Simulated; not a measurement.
# Mn2Al2F10, r2SCAN: a self-consistent calculation at fixed positions

Program: an electronic-structure code (development build), plane waves with its own PAW datasets. The cell is disordered. It was generated, and needn't be a real material.

## Input

Lengths are in Å, energies in eV and positions fractional. Keys for the starting density, mixing and convergence are left out.

```yaml
crystal:
  lattice:
    - [5.85001, 0.447617, -0.274612]
    - [-0.249221, 5.259347, 0.19405]
    - [1.110631, -1.054076, 6.121904]
  atoms:
    - { symbol: Mn, position: [0.005884, 0.684611, 0.875028] }
    - { symbol: Mn, position: [0.522102, 0.205326, 0.487132] }
    - { symbol: Al, position: [0.248705, 0.288893, 0.107156] }
    - { symbol: Al, position: [0.77344, 0.672314, 0.341504] }
    - { symbol: F, position: [0.13324, 0.207066, 0.733042] }
    - { symbol: F, position: [0.771893, 0.311358, 0.016197] }
    - { symbol: F, position: [0.889617, 0.067155, 0.193253] }
    - { symbol: F, position: [0.367841, 0.950474, 0.796929] }
    - { symbol: F, position: [0.525841, 0.576537, 0.833393] }
    - { symbol: F, position: [0.346203, 0.628018, 0.392986] }
    - { symbol: F, position: [0.151246, 0.942997, 0.474567] }
    - { symbol: F, position: [0.858391, 0.026635, 0.660136] }
    - { symbol: F, position: [0.434651, 0.870943, 0.160765] }
    - { symbol: F, position: [0.060251, 0.411248, 0.485274] }
kpoints:
  mp_grid: { grid: [3, 4, 3], shift: [0.0, 0.5, 0.5] }
magnetization:
  spin_polarized: false
scf:
  occupations: { method: gaussian, width: 0.0823 }
  lower_state_search: "off"
hamiltonian:
  pseudopotentials: { kind: paw }
  xc: r2scan
basis:
  ecutwfc: 500
```

## Result

- Free energy: -16960.9800 eV per cell, -1211.4986 eV per atom (its zero depends on the PAW datasets)
- Energy extrapolated to zero smearing: -16960.9470 eV per cell
- Valence electrons: 106
- k-points at the start of the run: 18
- Spin: not polarised

Electrons near each atom are the smooth valence density's integral over a sphere (radii in Å: Mn 1.40, Al 1.40, F 0.96). The spheres may overlap, only waves up to 11 Å⁻¹ are summed, and the values aren't ionic charges.

| Atom | Electrons |
|---|---|
| Mn 1 | 13.38 |
| Mn 2 | 13.43 |
| Al 3 | 1.16 |
| Al 4 | 1.24 |
| F 5 | 6.57 |
| F 6 | 6.57 |
| F 7 | 6.61 |
| F 8 | 6.56 |
| F 9 | 6.55 |
| F 10 | 6.57 |
| F 11 | 6.54 |
| F 12 | 6.56 |
| F 13 | 6.59 |
| F 14 | 6.61 |

Long-wave Fourier components of the smooth valence density, as the integral over the cell of the density times exp(-iG·r), in electrons:

| h k l | d, Å | Re | Im |
|---|---|---|---|
| 0 0 1 | 6.202 | -8.28 | 11.8 |
| 1 0 0 | 5.827 | 3.99 | -7.29 |
| 0 1 0 | 5.212 | 9.99 | -3.45 |
| 1 0 1 | 4.532 | 9.20 | 20.3 |
| 0 1 -1 | 4.306 | -4.00 | 16.7 |
| 1 0 -1 | 4.009 | 3.40 | 2.99 |
| 1 1 0 | 3.973 | 10.4 | 1.26 |
| 1 -1 0 | 3.802 | -11.7 | -2.85 |
| 0 1 1 | 3.735 | -8.13 | 12.2 |
| 1 -1 1 | 3.546 | 5.69 | 5.79 |
| 1 1 -1 | 3.386 | 0.71 | -2.40 |
| 1 1 1 | 3.307 | 0.31 | -17.4 |
| 0 0 2 | 3.101 | 5.87 | 12.3 |
| 1 -1 -1 | 3.004 | -13.6 | -8.83 |

This state isn't known to be the ground state. Spin polarisation was switched off, and a magnetic state may lie much lower.
